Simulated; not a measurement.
# ScSnNi2, PBE with spin-orbit coupling: a self-consistent calculation at fixed positions

Program: an electronic-structure code (development build), plane waves with its own PAW datasets. The cell is a known structure type with other elements put in, at an estimated volume. It was generated, and needn't be a real material.

## Input

Lengths are in Å, energies in eV and positions fractional. Keys for the starting density, mixing and convergence are left out.

```yaml
crystal:
  lattice:
    - [0.0, 3.159776, 3.159776]
    - [3.159776, 0.0, 3.159776]
    - [3.159776, 3.159776, 0.0]
  atoms:
    - { symbol: Sc, position: [0.5, 0.5, 0.5] }
    - { symbol: Sn, position: [0.0, 0.0, 0.0] }
    - { symbol: Ni, position: [0.25, 0.25, 0.25] }
    - { symbol: Ni, position: [0.75, 0.75, 0.75] }
kpoints:
  mp_grid: { grid: [5, 5, 5], shift: [0.0, 0.0, 0.0] }
magnetization:
  noncollinear: true
  spin_orbit: true
scf:
  occupations: { method: cold, width: 0.1628 }
hamiltonian:
  pseudopotentials: { kind: paw_fr }
  xc: pbe
basis:
  ecutwfc: 420
```

## Result

- Free energy: -19844.4467 eV per cell, -4961.1117 eV per atom (its zero depends on the PAW datasets)
- Energy extrapolated to zero smearing: -19844.4422 eV per cell
- Valence electrons: 61
- k-points at the start of the run: 10
- Spin: spinor wavefunctions, with every site's spin moment under 0.01 μB

Electrons near each atom are the smooth valence density's integral over a sphere (radii in Å: Sc 1.40, Sn 1.40, Ni 1.38). The spheres may overlap, only waves up to 11 Å⁻¹ are summed, and the values aren't ionic charges.

| Atom | Electrons |
|---|---|
| Sc 1 | 9.68 |
| Sn 2 | 12.41 |
| Ni 3 | 17.70 |
| Ni 4 | 17.70 |

Long-wave Fourier components of the smooth valence density, as its integral over the cell times exp(-iG·r), in electrons:

| h k l | d, Å | Re | Im |
|---|---|---|---|
| 0 0 1 | 3.649 | 2.13 | 0.00 |
| 0 1 0 | 3.649 | 2.13 | 0.00 |
| 1 0 0 | 3.649 | 2.13 | 0.00 |
| 1 1 1 | 3.649 | 2.13 | 0.00 |
| 0 1 1 | 3.160 | -12.8 | 0.00 |
| 1 0 1 | 3.160 | -12.8 | 0.00 |
| 1 1 0 | 3.160 | -12.8 | 0.00 |
| 0 1 -1 | 2.234 | 33.5 | 0.00 |
| 1 0 -1 | 2.234 | 33.5 | 0.00 |
| 1 1 2 | 2.234 | 33.5 | 0.00 |
| 1 -1 0 | 2.234 | 33.5 | 0.00 |
| 1 2 1 | 2.234 | 33.5 | 0.00 |
| 2 1 1 | 2.234 | 33.5 | 0.00 |
| 0 1 2 | 1.905 | 1.07 | 0.00 |

This state isn't known to be the ground state.
